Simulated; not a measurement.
# O8W2K4, a composed functional: a self-consistent calculation at fixed positions

Program: an electronic-structure code (development build), plane waves with its own PAW datasets. The cell is disordered. It was generated, and needn't be a real material.

## Input

Lengths are in Å, energies in eV and positions fractional. Keys for the starting density, mixing and convergence are left out.

```yaml
crystal:
  lattice:
    - [5.87737, -0.226984, -0.356401]
    - [-0.190761, 6.071129, 1.063121]
    - [-0.462617, 1.066655, 8.316549]
  atoms:
    - { symbol: O, position: [0.913213, 0.010155, 0.292353] }
    - { symbol: O, position: [0.758823, 0.547132, 0.722286] }
    - { symbol: W, position: [0.362564, 0.73971, 0.980839] }
    - { symbol: W, position: [0.758681, 0.345153, 0.053661] }
    - { symbol: O, position: [0.607582, 0.718878, 0.377123] }
    - { symbol: O, position: [0.140828, 0.733438, 0.612127] }
    - { symbol: O, position: [0.035871, 0.549219, 0.853454] }
    - { symbol: O, position: [0.418332, 0.078291, 0.085027] }
    - { symbol: O, position: [0.706057, 0.852482, 0.164909] }
    - { symbol: O, position: [0.112175, 0.153042, 0.049938] }
    - { symbol: K, position: [0.071031, 0.590973, 0.321232] }
    - { symbol: K, position: [0.33959, 0.321126, 0.746723] }
    - { symbol: K, position: [0.815274, 0.970013, 0.770286] }
    - { symbol: K, position: [0.389209, 0.079637, 0.40851] }
kpoints:
  mp_grid: { grid: [3, 3, 3], shift: [0.5, 0.0, 0.0] }
magnetization:
  spin_polarized: false
scf:
  occupations: { method: fermi_dirac }
  lower_state_search: "off"
hamiltonian:
  pseudopotentials: { kind: paw }
  xc: { exchange: { b88: 0.57, rpw86: 0.43 }, correlation: lyp }
basis:
  ecutwfc: 420
```

## Result

- Free energy: -31591.3033 eV per cell, -2256.5217 eV per atom (its zero depends on the PAW datasets)
- Energy extrapolated to zero smearing: -31591.0054 eV per cell
- Valence electrons: 112
- k-points at the start of the run: 14
- Spin: not polarised

Electrons near each atom are the smooth valence density's integral over a sphere (radii in Å: O 0.95, W 1.40, K 1.40). The spheres may overlap, only waves up to 11 Å⁻¹ are summed, and the values aren't ionic charges.

| Atom | Electrons |
|---|---|
| O 1 | 5.29 |
| O 2 | 5.30 |
| W 3 | 11.76 |
| W 4 | 11.67 |
| O 5 | 5.26 |
| O 6 | 5.31 |
| O 7 | 5.35 |
| O 8 | 5.36 |
| O 9 | 5.28 |
| O 10 | 5.33 |
| K 11 | 7.85 |
| K 12 | 7.88 |
| K 13 | 7.84 |
| K 14 | 7.83 |

Long-wave Fourier components of the smooth valence density, as its integral over the cell times exp(-iG·r), in electrons:

| h k l | d, Å | Re | Im |
|---|---|---|---|
| 0 0 1 | 7.976 | 20.6 | -3.52 |
| 0 1 0 | 5.881 | 1.74 | 8.83 |
| 1 0 0 | 5.844 | 0.83 | 0.70 |
| 0 1 1 | 5.571 | -1.66 | -20.8 |
| 1 0 -1 | 4.959 | -7.11 | 0.48 |
| 1 0 1 | 4.502 | 1.62 | 5.83 |
| 1 -1 -1 | 4.284 | -12.6 | 3.90 |
| 1 -1 0 | 4.244 | -8.42 | -1.58 |
| 0 1 -1 | 4.187 | -1.64 | 4.47 |
| 1 1 0 | 4.053 | -6.87 | -0.11 |
| 0 0 2 | 3.988 | -2.67 | 2.26 |
| 0 1 2 | 3.864 | -6.77 | -5.85 |
| 1 1 1 | 3.820 | 0.08 | -8.99 |
| 1 0 -2 | 3.461 | -17.1 | -13.7 |

This state isn't known to be the ground state.
